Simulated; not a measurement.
# LiTlF6, a composed functional: a self-consistent calculation at fixed positions

Program: an electronic-structure code (development build), plane waves with its own PAW datasets. The cell is a slab in vacuum. It was generated, and needn't be a real material.

## Input

Lengths are in Å, energies in eV and positions fractional. Keys for the starting density, mixing and convergence are left out.

```yaml
crystal:
  lattice:
    - [5.291285, 0.0, 0.0]
    - [2.632135, -5.022805, 0.0]
    - [0.0, 0.0, 12.227451]
  atoms:
    - { symbol: Li, position: [0.577189, 0.558482, 0.068569] }
    - { symbol: Tl, position: [0.308556, 0.182913, 0.258917] }
    - { symbol: F, position: [0.807726, 0.820078, 0.005319] }
    - { symbol: F, position: [0.710264, 0.925068, 0.259048] }
    - { symbol: F, position: [0.247035, 0.894002, 0.174372] }
    - { symbol: F, position: [0.283509, 0.345814, 0.124403] }
    - { symbol: F, position: [0.868235, 0.457416, 0.253365] }
    - { symbol: F, position: [0.267881, 0.449955, 0.325084] }
kpoints:
  mp_grid: { grid: [4, 4, 1], shift: [0.5, 0.0, 0.0] }
magnetization:
  spin_polarized: false
scf:
  occupations: { method: fermi_dirac }
  lower_state_search: "off"
hamiltonian:
  pseudopotentials: { kind: paw }
  xc: { exchange: r2scan, correlation: pbesol }
basis:
  ecutwfc: 500
```

## Result

- Free energy: -16534.9355 eV per cell, -2066.8669 eV per atom (its zero depends on the PAW datasets)
- Energy extrapolated to zero smearing: -16534.7876 eV per cell
- Valence electrons: 58
- k-points at the start of the run: 8
- Spin: not polarised

Electrons near each atom are the smooth valence density's integral over a sphere (radii in Å: Li 1.40, Tl 1.40, F 0.96). The spheres may overlap, only waves up to 11 Å⁻¹ are summed, and the values aren't ionic charges.

| Atom | Electrons |
|---|---|
| Li 1 | 2.16 |
| Tl 2 | 12.71 |
| F 3 | 6.48 |
| F 4 | 6.66 |
| F 5 | 6.64 |
| F 6 | 6.81 |
| F 7 | 6.62 |
| F 8 | 6.94 |

Long-wave Fourier components of the smooth valence density, as its integral over the cell times exp(-iG·r), in electrons:

| h k l | d, Å | Re | Im |
|---|---|---|---|
| 0 0 1 | 12.227 | 13.3 | -44.7 |
| 0 0 2 | 6.114 | -23.4 | -6.85 |
| 0 1 0 | 5.023 | -0.45 | -4.24 |
| 1 0 0 | 4.687 | -2.04 | -9.83 |
| 1 1 0 | 4.676 | -21.3 | 7.71 |
| 0 1 1 | 4.646 | -5.58 | 6.68 |
| 0 1 -1 | 4.646 | 11.9 | 4.83 |
| 1 0 1 | 4.376 | -12.3 | 4.90 |
| 1 0 -1 | 4.376 | 12.8 | -0.42 |
| 1 1 1 | 4.368 | -0.68 | 17.5 |
| 1 1 -1 | 4.368 | -5.69 | -14.9 |
| 0 0 3 | 4.076 | 5.15 | 15.6 |
| 0 1 2 | 3.881 | 0.12 | 8.15 |
| 0 1 -2 | 3.881 | -1.94 | 14.4 |

This state isn't known to be the ground state.
